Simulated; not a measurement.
# MnAuCl, PBE: a self-consistent calculation at fixed positions

Program: an electronic-structure code (development build), plane waves with its own PAW datasets. The cell is a known structure type with other elements put in, then strained and with its atoms displaced. It was generated, and needn't be a real material.

## Input

Lengths are in Å, energies in eV and positions fractional. Keys for the starting density, mixing and convergence are left out.

```yaml
crystal:
  lattice:
    - [0.05064, 3.010447, 3.033193]
    - [3.077375, -0.064592, 3.148425]
    - [3.039454, 3.087759, -0.026671]
  atoms:
    - { symbol: Mn, position: [0.497975, 0.593698, 0.403342] }
    - { symbol: Au, position: [0.272658, 0.265145, 0.230477] }
    - { symbol: Cl, position: [0.06378, 0.923328, 0.010913] }
kpoints:
  mp_grid: { grid: [5, 5, 5], shift: [0.5, 0.5, 0.5] }
magnetization:
  spin_polarized: false
scf:
  occupations: { method: fermi_dirac }
  lower_state_search: "off"
hamiltonian:
  pseudopotentials: { kind: paw }
  xc: pbe
basis:
  ecutwfc: 420
```

## Result

- Free energy: -18123.8124 eV per cell, -6041.2708 eV per atom (its zero depends on the PAW datasets)
- Energy extrapolated to zero smearing: -18123.6460 eV per cell
- Valence electrons: 41
- k-points at the start of the run: 63
- Spin: not polarised

Electrons near each atom are the smooth valence density's integral over a sphere (radii in Å: Mn 1.40, Au 1.40, Cl 1.28). The spheres may overlap, only waves up to 11 Å⁻¹ are summed, and the values aren't ionic charges.

| Atom | Electrons |
|---|---|
| Mn 1 | 14.23 |
| Au 2 | 17.99 |
| Cl 3 | 6.26 |

Long-wave Fourier components of the smooth valence density, as its integral over the cell times exp(-iG·r), in electrons:

| h k l | d, Å | Re | Im |
|---|---|---|---|
| 0 1 0 | 3.630 | -6.98 | -5.08 |
| 0 0 1 | 3.571 | -3.52 | -20.0 |
| 1 1 1 | 3.532 | -5.65 | 12.9 |
| 1 0 0 | 3.455 | -9.31 | -14.7 |
| 1 1 0 | 3.101 | 0.74 | -2.69 |
| 1 0 1 | 3.079 | -0.22 | 4.82 |
| 0 1 1 | 3.032 | 1.83 | 1.26 |
| 0 1 -1 | 2.237 | 12.9 | -8.61 |
| 1 2 1 | 2.200 | 16.7 | -5.19 |
| 1 1 2 | 2.166 | 16.3 | 4.85 |
| 1 -1 0 | 2.155 | 15.7 | 2.88 |
| 1 0 -1 | 2.137 | 15.9 | -7.13 |
| 2 1 1 | 2.136 | 17.2 | -2.28 |
| 1 2 0 | 1.903 | 0.28 | 13.3 |

This state isn't known to be the ground state.
